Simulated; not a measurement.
# La2Rh2, HSE06: a self-consistent calculation at fixed positions

Program: an electronic-structure code (development build), plane waves with its own PAW datasets. The cell is a known structure type with other elements put in, at an estimated volume. It was generated, and needn't be a real material.

## Input

Lengths are in Å, energies in eV and positions fractional. Keys for the starting density, mixing and convergence are left out.

```yaml
crystal:
  lattice:
    - [4.828664, 0.0, 0.0]
    - [0.0, 4.828664, 0.0]
    - [0.0, 0.0, 4.051506]
  atoms:
    - { symbol: La, position: [0.0, 0.5, 0.5] }
    - { symbol: La, position: [0.5, 0.0, 0.5] }
    - { symbol: Rh, position: [0.0, 0.0, 0.0] }
    - { symbol: Rh, position: [0.5, 0.5, 0.0] }
kpoints:
  mp_grid: { grid: [2, 2, 3], shift: [0, 0, 0] }
magnetization:
  spin_polarized: false
scf:
  occupations: { method: fermi_dirac }
hamiltonian:
  pseudopotentials: { kind: paw }
  xc: hse06
basis:
  ecutwfc: 420
```

## Result

The hybrid ran on the mesh above. Its free energy and density were then corrected to a 4×4×5 mesh, by adding the change that a PBE run showed between the two meshes.

- Free energy: -25321.1281 eV per cell, -6330.2820 eV per atom (its zero depends on the PAW datasets)
- Valence electrons: 56
- k-points at the start of the run: 6
- Spin: not polarised

Electrons near each atom are the smooth valence density's integral over a sphere (radii in Å: La 1.40, Rh 1.40). The spheres may overlap, only waves up to 11 Å⁻¹ are summed, and the values aren't ionic charges.

| Atom | Electrons |
|---|---|
| La 1 | 8.24 |
| La 2 | 8.24 |
| Rh 3 | 16.19 |
| Rh 4 | 16.19 |

Long-wave Fourier components of the smooth valence density, as the integral over the cell of the density times exp(-iG·r), in electrons:

| h k l | d, Å | Re | Im |
|---|---|---|---|
| 0 0 1 | 4.051 | 14.4 | 0.00 |
| 1 1 0 | 3.414 | 14.1 | 0.00 |
| 1 -1 0 | 3.414 | 14.1 | 0.00 |
| 1 1 1 | 2.611 | 24.8 | 0.00 |
| 1 1 -1 | 2.611 | 24.8 | 0.00 |
| 1 -1 1 | 2.611 | 24.8 | 0.00 |
| 1 -1 -1 | 2.611 | 24.8 | 0.00 |
| 0 2 0 | 2.414 | 22.3 | 0.00 |
| 2 0 0 | 2.414 | 22.3 | 0.00 |
| 0 2 1 | 2.074 | 10.7 | 0.00 |
| 0 2 -1 | 2.074 | 10.7 | 0.00 |
| 2 0 1 | 2.074 | 10.7 | 0.00 |
| 2 0 -1 | 2.074 | 10.7 | 0.00 |
| 0 0 2 | 2.026 | 16.3 | 0.00 |

This state isn't known to be the ground state.
